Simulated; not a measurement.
# Zn5YB, PBE: a self-consistent calculation at fixed positions

Program: an electronic-structure code (development build), plane waves with its own PAW datasets. The cell is a crystal's, with a point defect. It was generated, and needn't be a real material.

## Input

Lengths are in Å, energies in eV and positions fractional. Keys for the starting density, mixing and convergence are left out.

```yaml
crystal:
  lattice:
    - [2.636491, 4.691138, -0.042335]
    - [-2.684861, 4.719064, -0.136085]
    - [0.079231, -0.087058, 4.464529]
  atoms:
    - { symbol: Zn, position: [0.49709, 0.501857, 0.490462] }
    - { symbol: Zn, position: [0.510553, 0.988375, 0.492978] }
    - { symbol: Zn, position: [0.016453, 0.483069, 0.493454] }
    - { symbol: Zn, position: [0.340995, 0.334136, 0.002692] }
    - { symbol: Zn, position: [0.664817, 0.66097, 0.014831] }
    - { symbol: "Y", position: [0.003354, 0.999348, 0.988178] }
    - { symbol: B, position: [0.804561, 0.17147, 0.501926] }
kpoints:
  mp_grid: { grid: [4, 4, 4], shift: [0.0, 0.0, 0.5] }
magnetization:
  spin_polarized: false
scf:
  occupations: { method: fermi_dirac, width: 0.0147 }
  lower_state_search: "off"
hamiltonian:
  pseudopotentials: { kind: paw }
  xc: pbe
basis:
  ecutwfc: 420
```

## Result

- Free energy: -20597.7933 eV per cell, -2942.5419 eV per atom (its zero depends on the PAW datasets)
- Energy extrapolated to zero smearing: -20597.7914 eV per cell
- Valence electrons: 74
- k-points at the start of the run: 32
- Spin: not polarised

Electrons near each atom are the smooth valence density's integral over a sphere (radii in Å: Zn 1.40, Y 1.40, B 1.15). The spheres may overlap, only waves up to 11 Å⁻¹ are summed, and the values aren't ionic charges.

| Atom | Electrons |
|---|---|
| Zn 1 | 11.86 |
| Zn 2 | 11.38 |
| Zn 3 | 11.32 |
| Zn 4 | 11.29 |
| Zn 5 | 11.28 |
| Y 6 | 8.96 |
| B 7 | 3.03 |

Long-wave Fourier components of the smooth valence density, as its integral over the cell times exp(-iG·r), in electrons:

| h k l | d, Å | Re | Im |
|---|---|---|---|
| 1 1 0 | 4.702 | -9.44 | 0.20 |
| 0 1 0 | 4.648 | -11.8 | -2.32 |
| 1 0 0 | 4.611 | -12.3 | 1.56 |
| 0 0 1 | 4.460 | -4.76 | -1.97 |
| 0 1 -1 | 3.301 | 4.02 | 0.02 |
| 1 1 -1 | 3.300 | 5.55 | -1.40 |
| 1 0 1 | 3.225 | 5.16 | 0.48 |
| 1 0 -1 | 3.187 | 4.04 | -2.46 |
| 1 1 1 | 3.176 | 4.17 | 0.84 |
| 0 1 1 | 3.141 | 4.96 | 2.82 |
| 1 2 0 | 2.712 | 13.3 | -0.60 |
| 2 1 0 | 2.690 | 12.7 | 0.86 |
| 1 -1 0 | 2.659 | 11.8 | 3.19 |
| 1 2 -1 | 2.371 | 24.9 | 0.66 |

This state isn't known to be the ground state.
